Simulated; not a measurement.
# DyMn4Al8, PBE: a self-consistent calculation at fixed positions

Program: an electronic-structure code (development build), plane waves with its own PAW datasets. The cell is a known structure type with other elements put in, then strained and with its atoms displaced. It was generated, and needn't be a real material.

## Input

Lengths are in Å, energies in eV and positions fractional. Keys for the starting density, mixing and convergence are left out.

```yaml
crystal:
  lattice:
    - [-0.094454, 0.013405, 5.211624]
    - [4.27727, -4.510471, 2.512358]
    - [4.504548, 4.643295, -2.676036]
  atoms:
    - { symbol: Dy, position: [0.943033, 0.99488, 0.981955] }
    - { symbol: Mn, position: [0.504505, 0.00247, 0.505799] }
    - { symbol: Mn, position: [0.558991, 0.466491, 0.996741] }
    - { symbol: Mn, position: [0.020835, 0.986801, 0.469848] }
    - { symbol: Mn, position: [0.97673, 0.533755, 0.994891] }
    - { symbol: Al, position: [0.516893, 0.784869, 0.772693] }
    - { symbol: Al, position: [0.326402, 0.177864, 0.769947] }
    - { symbol: Al, position: [0.506909, 0.168612, 0.200827] }
    - { symbol: Al, position: [0.694621, 0.810814, 0.218836] }
    - { symbol: Al, position: [0.972827, 0.352653, 0.354777] }
    - { symbol: Al, position: [0.308303, 0.713408, 0.345224] }
    - { symbol: Al, position: [0.023211, 0.684983, 0.63616] }
    - { symbol: Al, position: [0.661085, 0.358773, 0.666645] }
kpoints:
  mp_grid: { grid: [4, 3, 3], shift: [0.0, 0.5, 0.5] }
magnetization:
  spin_polarized: false
scf:
  occupations: { method: fermi_dirac }
  lower_state_search: "off"
hamiltonian:
  pseudopotentials: { kind: paw }
  xc: pbe
basis:
  ecutwfc: 420
```

## Result

- Free energy: -30497.1593 eV per cell, -2345.9353 eV per atom (its zero depends on the PAW datasets)
- Energy extrapolated to zero smearing: -30496.6289 eV per cell
- Valence electrons: 104
- k-points at the start of the run: 19
- Spin: not polarised

Electrons near each atom are the smooth valence density's integral over a sphere (radii in Å: Dy 1.40, Mn 1.40, Al 1.40). The spheres may overlap, only waves up to 11 Å⁻¹ are summed, and the values aren't ionic charges.

| Atom | Electrons |
|---|---|
| Dy 1 | 18.02 |
| Mn 2 | 14.89 |
| Mn 3 | 14.58 |
| Mn 4 | 14.98 |
| Mn 5 | 14.53 |
| Al 6 | 2.45 |
| Al 7 | 2.40 |
| Al 8 | 2.30 |
| Al 9 | 2.52 |
| Al 10 | 2.06 |
| Al 11 | 2.39 |
| Al 12 | 2.16 |
| Al 13 | 2.11 |

Long-wave Fourier components of the smooth valence density, as the integral over the cell of the density times exp(-iG·r), in electrons:

| h k l | d, Å | Re | Im |
|---|---|---|---|
| 0 0 1 | 6.434 | 14.5 | 0.75 |
| 0 1 0 | 6.246 | 17.6 | 2.49 |
| 0 1 -1 | 4.582 | -32.4 | 0.52 |
| 1 0 -1 | 4.553 | 14.2 | 15.2 |
| 1 0 0 | 4.540 | 13.0 | 11.0 |
| 1 1 -1 | 4.517 | 13.3 | 6.09 |
| 1 1 0 | 4.408 | 12.2 | 4.57 |
| 0 1 1 | 4.387 | -31.4 | -2.12 |
| 1 1 -2 | 3.247 | 11.5 | -3.41 |
| 1 0 -2 | 3.223 | 13.2 | 0.70 |
| 0 0 2 | 3.217 | 52.2 | 7.16 |
| 1 -1 0 | 3.213 | 9.97 | -8.18 |
| 1 0 1 | 3.209 | 11.6 | 10.3 |
| 1 -1 -1 | 3.183 | 12.0 | -2.70 |

This state isn't known to be the ground state. Spin polarisation was switched off, and a magnetic state may lie much lower.
